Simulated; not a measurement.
# Yb6MoSb2, PBE: a self-consistent calculation at fixed positions

Program: an electronic-structure code (development build), plane waves with its own PAW datasets. The cell is a known structure type with other elements put in, at an estimated volume. It was generated, and needn't be a real material.

## Input

Lengths are in Å, energies in eV and positions fractional. Keys for the starting density, mixing and convergence are left out.

```yaml
crystal:
  lattice:
    - [3.95655777, 6.85295794, 0.0]
    - [-3.95655777, 6.85295794, 0.0]
    - [0.0, 0.0, 4.2512424]
  atoms:
    - { symbol: Yb, position: [0.2407, 0.7593, 0.0] }
    - { symbol: Yb, position: [0.7593, 0.0, 0.0] }
    - { symbol: Yb, position: [0.0, 0.2407, 0.0] }
    - { symbol: Mo, position: [0.0, 0.0, 0.5] }
    - { symbol: Yb, position: [0.6041, 0.3959, 0.5] }
    - { symbol: Yb, position: [0.3959, 0.0, 0.5] }
    - { symbol: Yb, position: [0.0, 0.6041, 0.5] }
    - { symbol: Sb, position: [0.3333, 0.3334, 0.0] }
    - { symbol: Sb, position: [0.6667, 0.6666, 0.0] }
kpoints:
  mp_grid: { grid: [3, 3, 4], shift: [0.0, 0.0, 0.0] }
magnetization:
  spin_polarized: true
scf:
  occupations: { method: fermi_dirac, width: 0.1123 }
hamiltonian:
  pseudopotentials: { kind: paw }
  xc: pbe
basis:
  ecutwfc: 420
```

## Result

- Free energy: -100698.3357 eV per cell, -11188.7040 eV per atom (its zero depends on the PAW datasets)
- Energy extrapolated to zero smearing: -100697.8997 eV per cell
- Valence electrons: 188
- k-points at the start of the run: 12
- Spin: collinear, with every site's spin moment under 0.01 μB

Electrons near each atom are the smooth valence density's integral over a sphere (radii in Å: Yb 1.40, Mo 1.40, Sb 1.40). The spheres may overlap, only waves up to 11 Å⁻¹ are summed, and the values aren't ionic charges.

| Atom | Electrons |
|---|---|
| Yb 1 | 22.21 |
| Yb 2 | 22.21 |
| Yb 3 | 22.21 |
| Mo 4 | 12.79 |
| Yb 5 | 22.05 |
| Yb 6 | 22.05 |
| Yb 7 | 22.05 |
| Sb 8 | 13.32 |
| Sb 9 | 13.32 |

Long-wave Fourier components of the smooth valence density, as its integral over the cell times exp(-iG·r), in electrons:

| h k l | d, Å | Re | Im |
|---|---|---|---|
| 0 1 0 | 6.853 | 10.8 | 0.00 |
| 1 0 0 | 6.853 | 10.8 | 0.00 |
| 1 1 0 | 6.853 | 10.8 | 0.00 |
| 0 0 1 | 4.251 | 12.4 | 0.00 |
| 1 2 0 | 3.957 | -9.85 | -5.71 |
| 1 -1 0 | 3.957 | -9.85 | -5.71 |
| 2 1 0 | 3.957 | -9.85 | 5.71 |
| 0 1 1 | 3.613 | 11.4 | 0.00 |
| 0 1 -1 | 3.613 | 11.4 | 0.00 |
| 1 0 1 | 3.613 | 11.4 | 0.00 |
| 1 0 -1 | 3.613 | 11.4 | 0.00 |
| 1 1 1 | 3.613 | 11.4 | 0.00 |
| 1 1 -1 | 3.613 | 11.4 | 0.00 |
| 0 2 0 | 3.426 | 8.29 | 0.00 |

This state isn't known to be the ground state.
